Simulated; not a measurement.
# ZnMnSb, r2SCAN: a self-consistent calculation at fixed positions

Program: an electronic-structure code (development build), plane waves with its own PAW datasets. The cell is a known structure type with other elements put in, at an estimated volume. It was generated, and needn't be a real material.

## Input

Lengths are in Å, energies in eV and positions fractional. Keys for the starting density, mixing and convergence are left out.

```yaml
crystal:
  lattice:
    - [0.0, 2.857564, 2.857564]
    - [2.857564, 0.0, 2.857564]
    - [2.857564, 2.857564, 0.0]
  atoms:
    - { symbol: Zn, position: [0.75, 0.75, 0.75] }
    - { symbol: Mn, position: [0.25, 0.25, 0.25] }
    - { symbol: Sb, position: [0.0, 0.0, 0.0] }
kpoints:
  mp_grid: { grid: [6, 6, 6], shift: [0.0, 0.0, 0.0] }
magnetization:
  spin_polarized: false
scf:
  occupations: { method: fermi_dirac, width: 0.0375 }
  lower_state_search: "off"
hamiltonian:
  pseudopotentials: { kind: paw }
  xc: r2scan
basis:
  ecutwfc: 500
```

## Result

- Free energy: -13725.7764 eV per cell, -4575.2588 eV per atom (its zero depends on the PAW datasets)
- Energy extrapolated to zero smearing: -13725.7688 eV per cell
- Valence electrons: 42
- k-points at the start of the run: 16
- Spin: not polarised

Electrons near each atom are the smooth valence density's integral over a sphere (radii in Å: Zn 1.40, Mn 1.40, Sb 1.40). The spheres may overlap, only waves up to 11 Å⁻¹ are summed, and the values aren't ionic charges.

| Atom | Electrons |
|---|---|
| Zn 1 | 11.80 |
| Mn 2 | 14.89 |
| Sb 3 | 13.77 |

Long-wave Fourier components of the smooth valence density, as the integral over the cell of the density times exp(-iG·r), in electrons:

| h k l | d, Å | Re | Im |
|---|---|---|---|
| 0 0 1 | 3.300 | 9.58 | -2.24 |
| 0 1 0 | 3.300 | 9.58 | -2.24 |
| 1 0 0 | 3.300 | 9.58 | -2.24 |
| 1 1 1 | 3.300 | 9.58 | 2.24 |
| 0 1 1 | 2.858 | -9.82 | 0.00 |
| 1 0 1 | 2.858 | -9.82 | 0.00 |
| 1 1 0 | 2.858 | -9.82 | 0.00 |
| 0 1 -1 | 2.021 | 19.9 | 0.00 |
| 1 0 -1 | 2.021 | 19.9 | 0.00 |
| 1 1 2 | 2.021 | 19.9 | 0.00 |
| 1 2 1 | 2.021 | 19.9 | 0.00 |
| 1 -1 0 | 2.021 | 19.9 | 0.00 |
| 2 1 1 | 2.021 | 19.9 | 0.00 |
| 0 1 2 | 1.723 | 4.73 | 0.78 |

This state isn't known to be the ground state. Spin polarisation was switched off, and a magnetic state may lie much lower.
